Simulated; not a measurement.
# Br6C2H2, HSE06: a self-consistent calculation at fixed positions

Program: an electronic-structure code (development build), plane waves with its own PAW datasets. The cell is strained, with displaced atoms. It was generated, and needn't be a real material.

## Input

Lengths are in Å, energies in eV and positions fractional. Keys for the starting density, mixing and convergence are left out.

```yaml
crystal:
  lattice:
    - [6.122981, 0.024697, 0.016288]
    - [-3.040102, 5.282019, -0.024939]
    - [0.018453, -0.021972, 6.993334]
  atoms:
    - { symbol: Br, position: [0.69412, 0.633698, 0.996855] }
    - { symbol: Br, position: [0.06782, 0.698573, 0.505688] }
    - { symbol: Br, position: [0.366493, 0.049617, 0.009169] }
    - { symbol: Br, position: [0.306543, 0.367609, 0.508177] }
    - { symbol: Br, position: [0.938353, 0.302984, 0.003428] }
    - { symbol: Br, position: [0.620423, 0.935687, 0.494664] }
    - { symbol: C, position: [0.66618, 0.332304, 0.074733] }
    - { symbol: C, position: [0.340766, 0.669228, 0.570764] }
    - { symbol: H, position: [0.662098, 0.335617, 0.229208] }
    - { symbol: H, position: [0.338704, 0.674316, 0.730429] }
kpoints:
  mp_grid: { grid: [2, 2, 2], shift: [0, 0, 0] }
magnetization:
  spin_polarized: false
scf:
  occupations: { method: gaussian, width: 0.0106 }
hamiltonian:
  pseudopotentials: { kind: paw }
  xc: hse06
basis:
  ecutwfc: 420
```

## Result

The hybrid ran on the mesh above. Its free energy and density were then corrected to a 4×4×3 mesh, by adding the change that a PBE run showed between the two meshes.

- Free energy: -17242.2064 eV per cell, -1724.2206 eV per atom (its zero depends on the PAW datasets)
- Valence electrons: 52
- k-points at the start of the run: 8
- Spin: not polarised

Electrons near each atom are the smooth valence density's integral over a sphere (radii in Å: Br 1.40, C 1.06, H 0.66). The spheres may overlap, only waves up to 11 Å⁻¹ are summed, and the values aren't ionic charges.

| Atom | Electrons |
|---|---|
| Br 1 | 6.31 |
| Br 2 | 6.36 |
| Br 3 | 6.31 |
| Br 4 | 6.39 |
| Br 5 | 6.34 |
| Br 6 | 6.45 |
| C 7 | 4.37 |
| C 8 | 4.50 |
| H 9 | 0.90 |
| H 10 | 0.85 |

Long-wave Fourier components of the smooth valence density, as its integral over the cell times exp(-iG·r), in electrons:

| h k l | d, Å | Re | Im |
|---|---|---|---|
| 0 0 1 | 6.993 | -0.03 | -0.11 |
| 1 0 0 | 5.319 | -5.55 | -0.42 |
| 0 1 0 | 5.294 | -4.56 | 0.55 |
| 1 -1 0 | 5.282 | -5.47 | 0.16 |
| 1 0 1 | 4.237 | 3.98 | 10.3 |
| 0 1 -1 | 4.234 | 3.75 | -9.07 |
| 1 0 -1 | 4.231 | -3.09 | 9.86 |
| 1 -1 1 | 4.231 | -3.42 | -9.08 |
| 0 1 1 | 4.208 | -3.50 | -10.1 |
| 1 -1 -1 | 4.199 | 3.44 | -9.89 |
| 0 0 2 | 3.497 | 22.8 | -5.50 |
| 1 1 0 | 3.069 | -1.85 | -0.65 |
| 2 -1 0 | 3.061 | -1.62 | -0.05 |
| 1 -2 0 | 3.047 | -2.67 | 0.05 |

This state isn't known to be the ground state.
